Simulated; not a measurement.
# La3Ru8Si8, r2SCAN: a self-consistent calculation at fixed positions

Program: an electronic-structure code (development build), plane waves with its own PAW datasets. The cell is a crystal's, with a point defect. It was generated, and needn't be a real material.

## Input

Lengths are in Å, energies in eV and positions fractional. Keys for the starting density, mixing and convergence are left out.

```yaml
crystal:
  lattice:
    - [-2.130855, 2.13882, 5.198942]
    - [6.600673, 2.127311, 5.292073]
    - [2.119346, 6.206213, -5.114666]
  atoms:
    - { symbol: La, position: [0.999869, 0.000486, 0.996393] }
    - { symbol: La, position: [0.48171, 0.998802, 0.498466] }
    - { symbol: La, position: [0.011116, 0.503244, 0.503955] }
    - { symbol: Ru, position: [0.975907, 0.142257, 0.63014] }
    - { symbol: Ru, position: [0.513085, 0.645194, 0.619591] }
    - { symbol: Ru, position: [0.505128, 0.131861, 0.142022] }
    - { symbol: Ru, position: [0.996859, 0.62746, 0.132324] }
    - { symbol: Ru, position: [0.966602, 0.394935, 0.871262] }
    - { symbol: Ru, position: [0.4873, 0.88059, 0.849796] }
    - { symbol: Ru, position: [0.485569, 0.378416, 0.367949] }
    - { symbol: Ru, position: [0.013146, 0.865985, 0.38951] }
    - { symbol: Si, position: [0.864138, 0.178029, 0.311589] }
    - { symbol: Si, position: [0.370261, 0.683519, 0.295905] }
    - { symbol: Si, position: [0.377935, 0.205706, 0.808222] }
    - { symbol: Si, position: [0.901759, 0.674552, 0.804646] }
    - { symbol: Si, position: [0.105017, 0.313465, 0.175423] }
    - { symbol: Si, position: [0.634326, 0.81012, 0.18947] }
    - { symbol: Si, position: [0.618751, 0.304546, 0.680121] }
    - { symbol: Si, position: [0.142399, 0.816537, 0.696286] }
kpoints:
  mp_grid: { grid: [4, 3, 3], shift: [0.5, 0.5, 0.0] }
magnetization:
  spin_polarized: false
scf:
  occupations: { method: fermi_dirac }
  lower_state_search: "off"
hamiltonian:
  pseudopotentials: { kind: paw }
  xc: r2scan
basis:
  ecutwfc: 500
```

## Result

- Free energy: -71041.7855 eV per cell, -3739.0413 eV per atom (its zero depends on the PAW datasets)
- Energy extrapolated to zero smearing: -71041.5646 eV per cell
- Valence electrons: 193
- k-points at the start of the run: 18
- Spin: not polarised

Electrons near each atom are the smooth valence density's integral over a sphere (radii in Å: La 1.40, Ru 1.40, Si 1.40). The spheres may overlap, only waves up to 11 Å⁻¹ are summed, and the values aren't ionic charges.

| Atom | Electrons |
|---|---|
| La 1 | 8.15 |
| La 2 | 8.18 |
| La 3 | 8.17 |
| Ru 4 | 15.22 |
| Ru 5 | 15.19 |
| Ru 6 | 15.18 |
| Ru 7 | 15.16 |
| Ru 8 | 15.17 |
| Ru 9 | 15.16 |
| Ru 10 | 15.16 |
| Ru 11 | 15.22 |
| Si 12 | 3.66 |
| Si 13 | 3.58 |
| Si 14 | 3.38 |
| Si 15 | 3.62 |
| Si 16 | 3.55 |
| Si 17 | 3.48 |
| Si 18 | 3.71 |
| Si 19 | 3.76 |

Long-wave Fourier components of the smooth valence density, as its integral over the cell times exp(-iG·r), in electrons:

| h k l | d, Å | Re | Im |
|---|---|---|---|
| 0 1 0 | 8.111 | 7.15 | 1.69 |
| 0 0 1 | 7.692 | -12.9 | 1.17 |
| 0 1 1 | 6.023 | 3.57 | -0.46 |
| 1 1 0 | 5.385 | -7.19 | -1.08 |
| 1 0 -1 | 5.374 | 12.8 | 0.78 |
| 0 1 -1 | 5.225 | 6.52 | -3.87 |
| 1 0 0 | 5.223 | 7.30 | 1.73 |
| 1 1 -1 | 5.199 | -84.0 | 0.72 |
| 0 2 0 | 4.056 | 2.86 | -0.14 |
| 1 -1 -1 | 3.995 | 9.08 | 0.95 |
| 1 2 0 | 3.993 | 12.1 | -2.26 |
| 1 1 1 | 3.899 | 15.1 | -0.03 |
| 1 0 -2 | 3.881 | 7.78 | -1.02 |
| 0 0 2 | 3.846 | -0.18 | -1.03 |

This state isn't known to be the ground state.
